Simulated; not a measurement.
# Cl6Eu2ZnCuKNa2O2, PBE: a self-consistent calculation at fixed positions

Program: an electronic-structure code (development build), plane waves with its own PAW datasets. The cell is a stack of two films. It was generated, and needn't be a real material.

## Input

Lengths are in Å, energies in eV and positions fractional. Keys for the starting density, mixing and convergence are left out.

```yaml
crystal:
  lattice:
    - [6.462356, -0.093142, -0.006316]
    - [0.094059, -6.751407, 0.103861]
    - [-0.008069, -0.131395, 8.212432]
  atoms:
    - { symbol: Cl, position: [0.88484, 0.809727, 0.49434] }
    - { symbol: Cl, position: [0.15512, 0.510024, 0.153359] }
    - { symbol: Cl, position: [0.423951, 0.251018, 0.47897] }
    - { symbol: Cl, position: [0.653367, 0.019369, 0.179471] }
    - { symbol: Cl, position: [0.879018, 0.278634, 0.489009] }
    - { symbol: Cl, position: [0.418941, 0.793334, 0.471986] }
    - { symbol: Eu, position: [0.647197, 0.519247, 0.159544] }
    - { symbol: Eu, position: [0.129645, 0.038462, 0.176643] }
    - { symbol: Zn, position: [0.655958, 0.031446, 0.487445] }
    - { symbol: Cu, position: [0.416669, 0.888343, 0.808146] }
    - { symbol: K, position: [0.911189, 0.765485, 0.864425] }
    - { symbol: Na, position: [0.653352, 0.369444, 0.815278] }
    - { symbol: Na, position: [0.16552, 0.37331, 0.808372] }
    - { symbol: O, position: [0.397114, 0.14595, 0.721287] }
    - { symbol: O, position: [0.415702, 0.658942, 0.912494] }
kpoints:
  mp_grid: { grid: [3, 3, 3], shift: [0.5, 0.5, 0.0] }
magnetization:
  spin_polarized: false
scf:
  occupations: { method: fermi_dirac }
  lower_state_search: "off"
hamiltonian:
  pseudopotentials: { kind: paw }
  xc: pbe
basis:
  ecutwfc: 420
```

## Result

- Free energy: -39595.7361 eV per cell, -2639.7157 eV per atom (its zero depends on the PAW datasets)
- Energy extrapolated to zero smearing: -39594.7617 eV per cell
- Valence electrons: 146
- k-points at the start of the run: 14
- Spin: not polarised

Electrons near each atom are the smooth valence density's integral over a sphere (radii in Å: Cl 1.28, Eu 1.40, Zn 1.40, Cu 1.40, K 1.40, Na 1.40, O 0.95). The spheres may overlap, only waves up to 11 Å⁻¹ are summed, and the values aren't ionic charges.

| Atom | Electrons |
|---|---|
| Cl 1 | 6.35 |
| Cl 2 | 6.17 |
| Cl 3 | 6.36 |
| Cl 4 | 6.22 |
| Cl 5 | 6.27 |
| Cl 6 | 6.26 |
| Eu 7 | 14.63 |
| Eu 8 | 14.62 |
| Zn 9 | 12.10 |
| Cu 10 | 19.17 |
| K 11 | 7.84 |
| Na 12 | 8.29 |
| Na 13 | 8.28 |
| O 14 | 5.55 |
| O 15 | 5.59 |

Long-wave Fourier components of the smooth valence density, as its integral over the cell times exp(-iG·r), in electrons:

| h k l | d, Å | Re | Im |
|---|---|---|---|
| 0 0 1 | 8.209 | 6.65 | 6.37 |
| 0 1 0 | 6.747 | 16.5 | 2.76 |
| 1 0 0 | 6.460 | -25.8 | 0.75 |
| 0 1 1 | 5.295 | -22.4 | 13.7 |
| 0 1 -1 | 5.134 | -11.7 | 8.22 |
| 1 0 -1 | 5.083 | -9.11 | 3.99 |
| 1 0 1 | 5.070 | 13.5 | -28.6 |
| 1 1 0 | 4.734 | -5.18 | -13.8 |
| 1 -1 0 | 4.601 | -6.98 | -3.35 |
| 1 1 1 | 4.137 | 7.41 | -34.6 |
| 0 0 2 | 4.105 | -14.0 | 7.23 |
| 1 1 -1 | 4.066 | 9.65 | -3.16 |
| 1 -1 -1 | 4.054 | 12.7 | 13.6 |
| 1 -1 1 | 3.975 | 7.78 | -28.2 |

This state isn't known to be the ground state.
